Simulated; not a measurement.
# La4Au4Ge4, a composed functional: a self-consistent calculation at fixed positions

Program: an electronic-structure code (development build), plane waves with its own PAW datasets. The cell is a slab in vacuum. It was generated, and needn't be a real material.

## Input

Lengths are in Å, energies in eV and positions fractional. Keys for the starting density, mixing and convergence are left out.

```yaml
crystal:
  lattice:
    - [8.192127, 0.0, 0.0]
    - [0.020732, 4.362978, 0.0]
    - [0.0, 0.0, 23.22946636]
  atoms:
    - { symbol: La, position: [0.995413, 0.087838, 0.36846665] }
    - { symbol: La, position: [0.007529, 0.603099, 0.53586212] }
    - { symbol: La, position: [0.510117, 0.083535, 0.36591456] }
    - { symbol: La, position: [0.49648, 0.619368, 0.53435257] }
    - { symbol: Au, position: [0.245516, 0.110467, 0.48237738] }
    - { symbol: Au, position: [0.259842, 0.611658, 0.63408544] }
    - { symbol: Au, position: [0.763011, 0.59761, 0.42242091] }
    - { symbol: Au, position: [0.761906, 0.102864, 0.58585445] }
    - { symbol: Ge, position: [0.777623, 0.094973, 0.47903581] }
    - { symbol: Ge, position: [0.763373, 0.616537, 0.63154723] }
    - { symbol: Ge, position: [0.286378, 0.598093, 0.42389954] }
    - { symbol: Ge, position: [0.270006, 0.105234, 0.58721191] }
kpoints:
  mp_grid: { grid: [3, 4, 1], shift: [0.5, 0.5, 0.0] }
magnetization:
  spin_polarized: false
scf:
  occupations: { method: fermi_dirac, width: 0.0863 }
  lower_state_search: "off"
hamiltonian:
  pseudopotentials: { kind: paw }
  xc: { exchange: r2scan, correlation: pbesol }
efield:
  axis: 3
  dipole_correction: true
basis:
  ecutwfc: 500
```

## Result

- Free energy: -95045.5114 eV per cell, -7920.4593 eV per atom (its zero depends on the PAW datasets)
- Energy extrapolated to zero smearing: -95045.3944 eV per cell
- Valence electrons: 176
- k-points at the start of the run: 6
- Spin: not polarised

Electrons near each atom are the smooth valence density's integral over a sphere (radii in Å: La 1.40, Au 1.40, Ge 1.40). The spheres may overlap, only waves up to 11 Å⁻¹ are summed, and the values aren't ionic charges.

| Atom | Electrons |
|---|---|
| La 1 | 8.11 |
| La 2 | 8.23 |
| La 3 | 8.11 |
| La 4 | 8.22 |
| Au 5 | 18.10 |
| Au 6 | 17.96 |
| Au 7 | 18.02 |
| Au 8 | 18.10 |
| Ge 9 | 13.24 |
| Ge 10 | 13.04 |
| Ge 11 | 13.08 |
| Ge 12 | 13.32 |

Long-wave Fourier components of the smooth valence density, as its integral over the cell times exp(-iG·r), in electrons:

| h k l | d, Å | Re | Im |
|---|---|---|---|
| 0 0 1 | 23.230 | -147 | 10.9 |
| 0 0 2 | 11.615 | 77.3 | -14.6 |
| 1 0 0 | 8.192 | 0.93 | 0.47 |
| 0 0 3 | 7.743 | -5.79 | 7.63 |
| 1 0 1 | 7.726 | 2.90 | -0.22 |
| 1 0 -1 | 7.726 | -5.29 | -0.91 |
| 1 0 2 | 6.694 | -3.21 | -0.10 |
| 1 0 -2 | 6.694 | 6.81 | 0.65 |
| 0 0 4 | 5.807 | -35.2 | 7.21 |
| 1 0 3 | 5.627 | -0.10 | 1.53 |
| 1 0 -3 | 5.627 | -4.55 | 1.38 |
| 1 0 4 | 4.738 | 4.41 | -4.57 |
| 1 0 -4 | 4.738 | 0.64 | -5.26 |
| 0 0 5 | 4.646 | 37.8 | -21.5 |

This state isn't known to be the ground state.
